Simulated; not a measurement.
# Si2Au2Yb2, PBE: a self-consistent calculation at fixed positions

Program: an electronic-structure code (development build), plane waves with its own PAW datasets. The cell matches entry 8103429 of the Crystallography Open Database, at 1.026 times its volume per atom.

## Input

Lengths are in Å, energies in eV and positions fractional. Keys for the starting density, mixing and convergence are left out.

```yaml
crystal:
  lattice:
    - [-2.217459, 3.541782, 3.818649]
    - [4.434918, 0.0, 0.0]
    - [2.217459, 3.541782, -3.818649]
  atoms:
    - { symbol: Si, position: [0.656, 0.341, 0.974] }
    - { symbol: Si, position: [0.026, 0.341, 0.344] }
    - { symbol: Au, position: [0.2275, 0.0057, 0.2161] }
    - { symbol: Au, position: [0.7839, 0.0057, 0.7725] }
    - { symbol: Yb, position: [0.6371, 0.6371, 0.3629] }
    - { symbol: Yb, position: [0.2077, 0.7077, 0.7923] }
kpoints:
  mp_grid: { grid: [4, 5, 4], shift: [0.0, 0.5, 0.0] }
magnetization:
  spin_polarized: false
scf:
  occupations: { method: fermi_dirac }
  lower_state_search: "off"
hamiltonian:
  pseudopotentials: { kind: paw }
  xc: pbe
basis:
  ecutwfc: 420
```

## Result

- Free energy: -55164.7508 eV per cell, -9194.1251 eV per atom (its zero depends on the PAW datasets)
- Energy extrapolated to zero smearing: -55164.6362 eV per cell
- Valence electrons: 94
- k-points at the start of the run: 27
- Spin: not polarised

Electrons near each atom are the smooth valence density's integral over a sphere (radii in Å: Si 1.40, Au 1.40, Yb 1.40). The spheres may overlap, only waves up to 11 Å⁻¹ are summed, and the values aren't ionic charges.

| Atom | Electrons |
|---|---|
| Si 1 | 3.40 |
| Si 2 | 3.40 |
| Au 3 | 18.00 |
| Au 4 | 18.00 |
| Yb 5 | 22.09 |
| Yb 6 | 22.06 |

Long-wave Fourier components of the smooth valence density, as its integral over the cell times exp(-iG·r), in electrons:

| h k l | d, Å | Re | Im |
|---|---|---|---|
| 0 0 1 | 5.194 | -1.26 | 2.65 |
| 1 0 0 | 5.194 | -1.26 | -2.65 |
| 1 -1 -1 | 3.835 | 8.98 | 28.0 |
| 0 1 0 | 3.835 | 8.98 | 28.0 |
| 1 0 -1 | 3.819 | 7.49 | -26.5 |
| 0 1 1 | 3.759 | 3.41 | 0.00 |
| 1 -1 0 | 3.759 | 3.41 | 0.00 |
| 1 0 1 | 3.542 | 8.74 | 0.00 |
| 0 1 -1 | 2.679 | 14.8 | -8.14 |
| 1 1 0 | 2.679 | 14.8 | -8.14 |
| 1 -1 -2 | 2.679 | 14.8 | -8.14 |
| 2 -1 -1 | 2.679 | 14.8 | -8.14 |
| 0 1 2 | 2.602 | -32.2 | -27.2 |
| 1 1 1 | 2.602 | -32.2 | 27.2 |

This state isn't known to be the ground state.
